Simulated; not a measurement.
# CaVCl2O6, PBE +U: a self-consistent calculation at fixed positions

Program: an electronic-structure code (development build), plane waves with its own PAW datasets. The cell is a known structure type with other elements put in, at an estimated volume. It was generated, and needn't be a real material.

## Input

Lengths are in Å, energies in eV and positions fractional. Keys for the starting density, mixing and convergence are left out.

```yaml
crystal:
  lattice:
    - [2.67176587, 4.6276318, 0.0]
    - [-2.67176587, 4.6276318, 0.0]
    - [0.0, -3.08508384, 5.89515757]
  atoms:
    - { symbol: Ca, position: [0.5, 0.5, 0.5] }
    - { symbol: V, position: [0.0, 0.0, 0.0], spin: 2.0 }
    - { symbol: Cl, position: [0.26, 0.26, 0.78] }
    - { symbol: Cl, position: [0.74, 0.74, 0.22] }
    - { symbol: O, position: [0.51, 0.01, 0.78] }
    - { symbol: O, position: [0.26, 0.51, 0.78] }
    - { symbol: O, position: [0.01, 0.26, 0.78] }
    - { symbol: O, position: [0.49, 0.99, 0.22] }
    - { symbol: O, position: [0.74, 0.49, 0.22] }
    - { symbol: O, position: [0.99, 0.74, 0.22] }
kpoints:
  mp_grid: { grid: [4, 4, 3], shift: [0.0, 0.0, 0.0] }
magnetization:
  spin_polarized: true
scf:
  occupations: { method: cold, width: 0.124 }
hamiltonian:
  pseudopotentials: { kind: paw }
  xc: pbe
  hubbard:
    projectors: all-electron-ortho-atomic
    sites: [{ species: V, l: d, u_eff: 6.02 }, { species: O, l: p, u_eff: 0.0 }]
    v: [{ species: [V, O], l: [d, p], v: 1.43, r_cut: 2.901 }]
basis:
  ecutwfc: 420
```

## Result

- Free energy: -10265.2603 eV per cell, -1026.5260 eV per atom (its zero depends on the PAW datasets)
- Energy extrapolated to zero smearing: -10265.2625 eV per cell
- Valence electrons: 73
- k-points at the start of the run: 26
- Spin: collinear
- Total spin moment of the cell: about 2.8 μB

Electrons near each atom are the smooth valence density's integral over a sphere (radii in Å: Ca 1.40, V 1.40, Cl 1.28, O 0.95). The spheres may overlap, only waves up to 11 Å⁻¹ are summed, and the values aren't ionic charges. The spin moments are the program's own, from other spheres that don't overlap.

| Atom | Electrons | Spin moment, μB |
|---|---|---|
| Ca 1 | 8.30 | -0.03 |
| V 2 | 11.57 | 2.65 |
| Cl 3 | 11.59 | -0.02 |
| Cl 4 | 11.59 | -0.02 |
| O 5 | 6.21 | -0.03 |
| O 6 | 6.21 | -0.03 |
| O 7 | 6.21 | -0.03 |
| O 8 | 6.21 | -0.03 |
| O 9 | 6.21 | -0.03 |
| O 10 | 6.21 | -0.03 |

Long-wave Fourier components of the smooth valence density, as its integral over the cell times exp(-iG·r), in electrons:

| h k l | d, Å | Re | Im |
|---|---|---|---|
| 0 0 1 | 5.895 | 11.4 | 0.00 |
| 0 1 0 | 4.477 | 1.78 | 0.00 |
| 1 0 0 | 4.477 | 1.78 | 0.00 |
| 1 1 -1 | 4.477 | 1.78 | 0.00 |
| 0 1 -1 | 4.100 | -2.53 | 0.00 |
| 1 0 -1 | 4.100 | -2.53 | 0.00 |
| 1 1 0 | 4.100 | -2.53 | 0.00 |
| 0 1 1 | 3.197 | 30.1 | 0.00 |
| 1 0 1 | 3.197 | 30.1 | 0.00 |
| 1 1 -2 | 3.197 | 30.1 | 0.00 |
| 0 0 2 | 2.948 | -16.0 | 0.00 |
| 1 1 1 | 2.810 | -1.67 | 0.00 |
| 0 1 -2 | 2.810 | -1.67 | 0.00 |
| 1 0 -2 | 2.810 | -1.67 | 0.00 |

This state isn't known to be the ground state.
